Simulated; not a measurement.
# CsN7, r2SCAN: a self-consistent calculation at fixed positions

Program: an electronic-structure code (development build), plane waves with its own PAW datasets. The cell is a known structure type with other elements put in, at an estimated volume. It was generated, and needn't be a real material.

## Input

Lengths are in Å, energies in eV and positions fractional. Keys for the starting density, mixing and convergence are left out.

```yaml
crystal:
  lattice:
    - [0.0, 3.772674, 3.772674]
    - [3.772674, 0.0, 3.772674]
    - [3.772674, 3.772674, 0.0]
  atoms:
    - { symbol: Cs, position: [0.5, 0.5, 0.5] }
    - { symbol: "N", position: [0.0, 0.0, 0.0] }
    - { symbol: "N", position: [0.5, 0.0, 0.0] }
    - { symbol: "N", position: [0.5, 0.0, 0.5] }
    - { symbol: "N", position: [0.0, 0.5, 0.5] }
    - { symbol: "N", position: [0.0, 0.5, 0.0] }
    - { symbol: "N", position: [0.5, 0.5, 0.0] }
    - { symbol: "N", position: [0.0, 0.0, 0.5] }
kpoints:
  mp_grid: { grid: [4, 4, 4], shift: [0.0, 0.0, 0.0] }
magnetization:
  spin_polarized: false
scf:
  occupations: { method: fermi_dirac }
  lower_state_search: "off"
hamiltonian:
  pseudopotentials: { kind: paw }
  xc: r2scan
basis:
  ecutwfc: 500
```

## Result

- Free energy: -8340.7273 eV per cell, -1042.5909 eV per atom (its zero depends on the PAW datasets)
- Energy extrapolated to zero smearing: -8340.5561 eV per cell
- Valence electrons: 44
- k-points at the start of the run: 8
- Spin: not polarised

Electrons near each atom are the smooth valence density's integral over a sphere (radii in Å: Cs 1.40, N 1.02). The spheres may overlap, only waves up to 11 Å⁻¹ are summed, and the values aren't ionic charges.

| Atom | Electrons |
|---|---|
| Cs 1 | 6.72 |
| N 2 | 3.99 |
| N 3 | 4.10 |
| N 4 | 4.10 |
| N 5 | 4.10 |
| N 6 | 4.10 |
| N 7 | 4.10 |
| N 8 | 4.10 |

Long-wave Fourier components of the smooth valence density, as its integral over the cell times exp(-iG·r), in electrons:

| h k l | d, Å | Re | Im |
|---|---|---|---|
| 0 0 1 | 4.356 | -1.15 | 0.00 |
| 0 1 0 | 4.356 | -1.15 | 0.00 |
| 1 0 0 | 4.356 | -1.15 | 0.00 |
| 1 1 1 | 4.356 | -1.15 | 0.00 |
| 0 1 1 | 3.773 | 0.55 | 0.00 |
| 1 0 1 | 3.773 | 0.55 | 0.00 |
| 1 1 0 | 3.773 | 0.55 | 0.00 |
| 0 1 -1 | 2.668 | -0.70 | 0.00 |
| 1 0 -1 | 2.668 | -0.70 | 0.00 |
| 1 1 2 | 2.668 | -0.70 | 0.00 |
| 1 2 1 | 2.668 | -0.70 | 0.00 |
| 1 -1 0 | 2.668 | -0.70 | 0.00 |
| 2 1 1 | 2.668 | -0.70 | 0.00 |
| 1 2 2 | 2.275 | 1.08 | 0.00 |

This state isn't known to be the ground state.
